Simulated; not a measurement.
# PdSrO2, HSE06: a self-consistent calculation at fixed positions

Program: an electronic-structure code (development build), plane waves with its own PAW datasets. The cell is a known structure type with other elements put in, then strained and with its atoms displaced. It was generated, and needn't be a real material.

## Input

Lengths are in Å, energies in eV and positions fractional. Keys for the starting density, mixing and convergence are left out.

```yaml
crystal:
  lattice:
    - [3.485738, -0.027692, 0.006953]
    - [-1.766851, 2.985698, -0.001459]
    - [-1.739889, 1.00814, 5.475378]
  atoms:
    - { symbol: Pd, position: [0.010659, 0.011771, 0.994396], spin: 1.0 }
    - { symbol: Sr, position: [0.486666, 0.48261, 0.51972], spin: 0.0 }
    - { symbol: O, position: [0.241113, 0.755612, 0.740151], spin: 0.0 }
    - { symbol: O, position: [0.78452, 0.295934, 0.240016], spin: 0.0 }
kpoints:
  mp_grid: { grid: [4, 4, 2], shift: [0, 0, 0] }
magnetization:
  spin_polarized: true
scf:
  occupations: { method: fermi_dirac, width: 0.0153 }
hamiltonian:
  pseudopotentials: { kind: paw }
  xc: hse06
basis:
  ecutwfc: 420
```

## Result

The hybrid ran on the mesh above. Its free energy and density were then corrected to a 6×6×4 mesh, by adding the change that a PBE run showed between the two meshes.

- Free energy: -11656.5685 eV per cell, -2914.1421 eV per atom (its zero depends on the PAW datasets)
- Valence electrons: 40
- k-points at the start of the run: 20
- Spin: collinear
- Total spin moment of the cell: about 2.0 μB

Electrons near each atom are the smooth valence density's integral over a sphere (radii in Å: Pd 1.40, Sr 1.40, O 0.95). The spheres may overlap, only waves up to 11 Å⁻¹ are summed, and the values aren't ionic charges. The spin moments are the program's own, from other spheres that don't overlap.

| Atom | Electrons | Spin moment, μB |
|---|---|---|
| Pd 1 | 16.79 | 1.29 |
| Sr 2 | 8.31 | 0.01 |
| O 3 | 5.66 | 0.29 |
| O 4 | 5.58 | 0.40 |

Long-wave Fourier components of the smooth valence density, as its integral over the cell times exp(-iG·r), in electrons:

| h k l | d, Å | Re | Im |
|---|---|---|---|
| 0 0 1 | 5.478 | 7.97 | 1.48 |
| 1 -1 -1 | 2.976 | 6.75 | -0.76 |
| 1 0 0 | 2.940 | 7.99 | -1.27 |
| 0 1 0 | 2.923 | 5.65 | -1.13 |
| 1 -1 0 | 2.844 | 6.75 | -0.75 |
| 1 0 -1 | 2.803 | 6.61 | 0.98 |
| 0 1 1 | 2.796 | 6.69 | 0.36 |
| 0 0 2 | 2.739 | 6.30 | -1.32 |
| 1 -1 -2 | 2.434 | 20.6 | -0.18 |
| 1 0 1 | 2.420 | 20.5 | -0.57 |
| 0 1 -1 | 2.406 | 20.0 | -1.92 |
| 1 -1 1 | 2.230 | 5.85 | 0.81 |
| 0 1 2 | 2.206 | 6.58 | 0.32 |
| 1 0 -2 | 2.205 | 4.86 | -1.91 |

This state isn't known to be the ground state.
